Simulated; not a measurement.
# PdPtF6, PBE: a self-consistent calculation at fixed positions

Program: an electronic-structure code (development build), plane waves with its own PAW datasets. The cell matches entry 1538920 of the Crystallography Open Database, at 1.011 times its volume per atom.

## Input

Lengths are in Å, energies in eV and positions fractional. Keys for the starting density, mixing and convergence are left out.

```yaml
crystal:
  lattice:
    - [5.057117, 0.0, 0.0]
    - [-2.528558, 4.379596, 0.0]
    - [0.0, -2.919727, 4.790107]
  atoms:
    - { symbol: Pd, position: [0.0, 0.0, 0.0] }
    - { symbol: Pt, position: [0.5, 0.0, 0.5] }
    - { symbol: F, position: [0.2743, 0.1651, 0.7361] }
    - { symbol: F, position: [0.571, 0.8453, 0.7361] }
    - { symbol: F, position: [0.8908, 0.4618, 0.7361] }
    - { symbol: F, position: [0.7257, 0.8349, 0.2639] }
    - { symbol: F, position: [0.429, 0.1547, 0.2639] }
    - { symbol: F, position: [0.1092, 0.5382, 0.2639] }
kpoints:
  mp_grid: { grid: [4, 5, 4], shift: [0.0, 0.0, 0.5] }
magnetization:
  spin_polarized: false
scf:
  occupations: { method: fermi_dirac }
  lower_state_search: "off"
hamiltonian:
  pseudopotentials: { kind: paw }
  xc: pbe
basis:
  ecutwfc: 420
```

## Result

- Free energy: -24339.1722 eV per cell, -3042.3965 eV per atom (its zero depends on the PAW datasets)
- Energy extrapolated to zero smearing: -24339.0377 eV per cell
- Valence electrons: 78
- k-points at the start of the run: 40
- Spin: not polarised

Electrons near each atom are the smooth valence density's integral over a sphere (radii in Å: Pd 1.40, Pt 1.40, F 0.96). The spheres may overlap, only waves up to 11 Å⁻¹ are summed, and the values aren't ionic charges.

| Atom | Electrons |
|---|---|
| Pd 1 | 16.90 |
| Pt 2 | 17.70 |
| F 3 | 6.70 |
| F 4 | 6.70 |
| F 5 | 6.70 |
| F 6 | 6.70 |
| F 7 | 6.70 |
| F 8 | 6.70 |

Long-wave Fourier components of the smooth valence density, as its integral over the cell times exp(-iG·r), in electrons:

| h k l | d, Å | Re | Im |
|---|---|---|---|
| 0 0 1 | 4.790 | -2.76 | 0.00 |
| 0 1 -1 | 4.189 | -2.77 | 0.00 |
| 1 0 0 | 4.189 | -2.77 | 0.00 |
| 1 -1 0 | 4.189 | -2.77 | 0.00 |
| 0 1 0 | 3.740 | 26.8 | 0.00 |
| 1 0 -1 | 3.740 | 26.8 | 0.00 |
| 1 -1 1 | 3.740 | 26.8 | 0.00 |
| 1 0 1 | 2.778 | 20.1 | 0.00 |
| 1 -1 -1 | 2.778 | 20.1 | 0.00 |
| 0 1 -2 | 2.778 | 20.1 | 0.00 |
| 1 1 -1 | 2.529 | 4.70 | 0.00 |
| 1 -2 1 | 2.529 | 4.70 | 0.00 |
| 2 -1 0 | 2.529 | 4.70 | 0.00 |
| 0 1 1 | 2.403 | 3.55 | 0.00 |

This state isn't known to be the ground state.
